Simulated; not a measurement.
# EuRh3Si2, PBE with spin-orbit coupling: a self-consistent calculation at fixed positions

Program: an electronic-structure code (development build), plane waves with its own PAW datasets. The cell is a known structure type with other elements put in, then strained and with its atoms displaced. It was generated, and needn't be a real material.

## Input

Lengths are in Å, energies in eV and positions fractional. Keys for the starting density, mixing and convergence are left out.

```yaml
crystal:
  lattice:
    - [6.1535, -0.016997, -0.157692]
    - [-3.091469, 4.963651, -0.001815]
    - [-0.08039, -0.047482, 3.053929]
  atoms:
    - { symbol: Eu, position: [0.019036, 0.01477, 0.991249], spin: 7, spin_axis: [-0.78392, -0.6075, 0.12813] }
    - { symbol: Rh, position: [0.479971, 0.985767, 0.494827], spin: 1, spin_axis: [-0.78392, -0.6075, 0.12813] }
    - { symbol: Rh, position: [0.526228, 0.511958, 0.509018], spin: 1, spin_axis: [-0.78392, -0.6075, 0.12813] }
    - { symbol: Rh, position: [0.995444, 0.524332, 0.529828], spin: 1, spin_axis: [-0.78392, -0.6075, 0.12813] }
    - { symbol: Si, position: [0.35774, 0.69546, 0.023902] }
    - { symbol: Si, position: [0.669921, 0.320214, 0.99421] }
kpoints:
  mp_grid: { grid: [4, 4, 6], shift: [0.5, 0.0, 0.5] }
magnetization:
  noncollinear: true
  spin_orbit: true
scf:
  occupations: { method: cold, width: 0.0877 }
hamiltonian:
  pseudopotentials: { kind: paw_fr }
  xc: pbe
basis:
  ecutwfc: 420
```

## Result

- Free energy: -29264.2851 eV per cell, -4877.3809 eV per atom (its zero depends on the PAW datasets)
- Energy extrapolated to zero smearing: -29264.2884 eV per cell
- Valence electrons: 76
- k-points at the start of the run: 96
- Spin: spinor wavefunctions
- Total spin moment of the cell: about (-1.8, -0.4, 6.6) μB

Electrons near each atom are the smooth valence density's integral over a sphere (radii in Å: Eu 1.40, Rh 1.40, Si 1.40). The spheres may overlap, only waves up to 11 Å⁻¹ are summed, and the values aren't ionic charges. The spin moments are the program's own, under a smooth weight round each atom that overlaps its neighbours', so an atom can show some of a neighbour's spin and they needn't add up to the total.

| Atom | Electrons | Spin moment (x, y, z), μB |
|---|---|---|
| Eu 1 | 14.87 | -1.69, -0.35, 6.10 |
| Rh 2 | 17.13 | 0.01, 0.00, -0.02 |
| Rh 3 | 16.64 | 0.01, 0.00, -0.01 |
| Rh 4 | 16.67 | 0.00, 0.00, 0.00 |
| Si 5 | 4.82 | 0.00, 0.00, -0.01 |
| Si 6 | 4.57 | 0.00, 0.00, -0.01 |

Long-wave Fourier components of the smooth valence density, as its integral over the cell times exp(-iG·r), in electrons:

| h k l | d, Å | Re | Im |
|---|---|---|---|
| 1 -1 0 | 5.240 | -3.55 | -4.71 |
| 1 0 0 | 5.207 | -3.53 | -0.40 |
| 0 1 0 | 4.953 | -2.67 | 3.39 |
| 2 -1 0 | 3.074 | 1.52 | 0.48 |
| 0 0 1 | 3.050 | -20.3 | 2.70 |
| 1 -2 0 | 2.917 | 0.18 | 4.83 |
| 1 1 0 | 2.901 | 0.53 | -5.71 |
| 1 0 -1 | 2.704 | 17.8 | -3.78 |
| 1 -1 -1 | 2.668 | 16.7 | 3.08 |
| 0 1 -1 | 2.635 | 17.3 | -1.63 |
| 2 -2 0 | 2.620 | 35.5 | 1.87 |
| 1 -1 1 | 2.605 | 17.3 | 2.25 |
| 2 0 0 | 2.603 | 35.0 | -2.01 |
| 1 0 1 | 2.564 | 16.5 | 0.50 |

This state isn't known to be the ground state.
